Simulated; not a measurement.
# Tm2N2, r2SCAN: a self-consistent calculation at fixed positions

Program: an electronic-structure code (development build), plane waves with its own PAW datasets. The cell is a known structure type with other elements put in, at an estimated volume. It was generated, and needn't be a real material.

## Input

Lengths are in Å, energies in eV and positions fractional. Keys for the starting density, mixing and convergence are left out.

```yaml
crystal:
  lattice:
    - [2.38288911, 2.38288911, 0.0]
    - [-2.38288911, 2.38288911, 0.0]
    - [0.0, 0.0, 4.76577822]
  symmetry: { detect: false, time_reversal: true }
  atoms:
    - { symbol: Tm, position: [0.0, 0.0, 0.0], spin: 2.0 }
    - { symbol: Tm, position: [0.5, 0.5, 0.5], spin: 2.0 }
    - { symbol: "N", position: [0.0, 0.0, 0.5] }
    - { symbol: "N", position: [0.5, 0.5, 0.0] }
kpoints:
  mp_grid: { grid: [5, 5, 4], shift: [0.0, 0.0, 0.0] }
magnetization:
  spin_polarized: true
scf:
  occupations: { method: fermi_dirac }
hamiltonian:
  pseudopotentials: { kind: paw }
  xc: r2scan
basis:
  ecutwfc: 500
```

## Result

- Free energy: -26622.7799 eV per cell, -6655.6950 eV per atom (its zero depends on the PAW datasets)
- Energy extrapolated to zero smearing: -26622.7737 eV per cell
- Valence electrons: 56
- k-points at the start of the run: 51
- Spin: collinear
- Total spin moment of the cell: about 4.0 μB

Electrons near each atom are the smooth valence density's integral over a sphere (radii in Å: Tm 1.40, N 1.02). The spheres may overlap, only waves up to 11 Å⁻¹ are summed, and the values aren't ionic charges. The spin moments are the program's own, from other spheres that don't overlap.

| Atom | Electrons | Spin moment, μB |
|---|---|---|
| Tm 1 | 20.98 | 1.93 |
| Tm 2 | 20.98 | 1.93 |
| N 3 | 4.92 | 0.04 |
| N 4 | 4.92 | 0.03 |

Long-wave Fourier components of the smooth valence density, as its integral over the cell times exp(-iG·r), in electrons:

| h k l | d, Å | Re | Im |
|---|---|---|---|
| 0 1 1 | 2.752 | 23.1 | 0.00 |
| 0 1 -1 | 2.752 | 23.1 | 0.00 |
| 1 0 1 | 2.752 | 23.1 | 0.00 |
| 1 0 -1 | 2.752 | 23.1 | 0.00 |
| 0 0 2 | 2.383 | 32.3 | 0.00 |
| 1 1 0 | 2.383 | 32.4 | 0.00 |
| 1 -1 0 | 2.383 | 32.3 | 0.00 |
| 0 2 0 | 1.685 | 21.6 | 0.00 |
| 1 1 2 | 1.685 | 21.6 | 0.00 |
| 1 1 -2 | 1.685 | 21.6 | 0.00 |
| 1 -1 2 | 1.685 | 21.6 | 0.00 |
| 1 -1 -2 | 1.685 | 21.6 | 0.00 |
| 2 0 0 | 1.685 | 21.6 | 0.00 |
| 0 0 3 | 1.589 | 0.04 | 0.00 |

This state isn't known to be the ground state. An open f shell has many self-consistent states, and a run often ends in a higher one.
